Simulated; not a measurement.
# Bi2As2O8, a composed functional: a self-consistent calculation at fixed positions

Program: an electronic-structure code (development build), plane waves with its own PAW datasets. The cell matches entry 9007425 of the Crystallography Open Database, at 0.972 times its volume per atom.

## Input

Lengths are in Å, energies in eV and positions fractional. Keys for the starting density, mixing and convergence are left out.

```yaml
crystal:
  lattice:
    - [0.0, 5.032013, 0.0]
    - [5.032013, 0.0, 0.0]
    - [2.516006, 2.516006, -5.794739]
  atoms:
    - { symbol: Bi, position: [0.5, 0.5, 0.0] }
    - { symbol: Bi, position: [0.25, 0.75, 0.5] }
    - { symbol: As, position: [0.0, 0.0, 0.0] }
    - { symbol: As, position: [0.75, 0.25, 0.5] }
    - { symbol: O, position: [0.229, 0.293, 0.84] }
    - { symbol: O, position: [0.043, 0.181, 0.34] }
    - { symbol: O, position: [0.931, 0.867, 0.84] }
    - { symbol: O, position: [0.617, 0.479, 0.34] }
    - { symbol: O, position: [0.521, 0.957, 0.66] }
    - { symbol: O, position: [0.707, 0.069, 0.16] }
    - { symbol: O, position: [0.819, 0.383, 0.66] }
    - { symbol: O, position: [0.133, 0.771, 0.16] }
kpoints:
  mp_grid: { grid: [4, 4, 3], shift: [0.5, 0.5, 0.0] }
magnetization:
  spin_polarized: false
scf:
  occupations: { method: fermi_dirac, width: 0.0164 }
  lower_state_search: "off"
hamiltonian:
  pseudopotentials: { kind: paw }
  xc: { exchange: r2scan, correlation: pbe }
basis:
  ecutwfc: 500
```

## Result

- Free energy: -39090.4530 eV per cell, -3257.5377 eV per atom (its zero depends on the PAW datasets)
- Energy extrapolated to zero smearing: -39090.4530 eV per cell
- Valence electrons: 108
- k-points at the start of the run: 24
- Spin: not polarised

Electrons near each atom are the smooth valence density's integral over a sphere (radii in Å: Bi 1.40, As 1.40, O 0.95). The spheres may overlap, only waves up to 11 Å⁻¹ are summed, and the values aren't ionic charges.

| Atom | Electrons |
|---|---|
| Bi 1 | 12.37 |
| Bi 2 | 12.37 |
| As 3 | 18.22 |
| As 4 | 18.22 |
| O 5 | 5.95 |
| O 6 | 5.95 |
| O 7 | 5.95 |
| O 8 | 5.95 |
| O 9 | 5.95 |
| O 10 | 5.95 |
| O 11 | 5.95 |
| O 12 | 5.95 |

Long-wave Fourier components of the smooth valence density, as its integral over the cell times exp(-iG·r), in electrons:

| h k l | d, Å | Re | Im |
|---|---|---|---|
| 0 1 0 | 4.616 | 7.18 | -7.18 |
| 1 0 0 | 4.616 | 7.18 | 7.18 |
| 0 1 1 | 4.616 | 7.18 | 7.18 |
| 1 0 1 | 4.616 | 7.18 | -7.18 |
| 0 1 -1 | 3.064 | 5.69 | 5.69 |
| 1 0 -1 | 3.064 | 5.69 | -5.69 |
| 0 1 2 | 3.064 | 5.69 | -5.69 |
| 1 0 2 | 3.064 | 5.69 | 5.69 |
| 1 1 0 | 3.032 | 38.0 | 0.00 |
| 1 1 2 | 3.032 | 38.0 | 0.00 |
| 1 -1 1 | 3.032 | 38.0 | 0.00 |
| 1 -1 -1 | 3.032 | 38.0 | 0.00 |
| 0 0 2 | 2.897 | 19.1 | 0.00 |
| 0 2 1 | 2.516 | 11.2 | 0.00 |

This state isn't known to be the ground state.
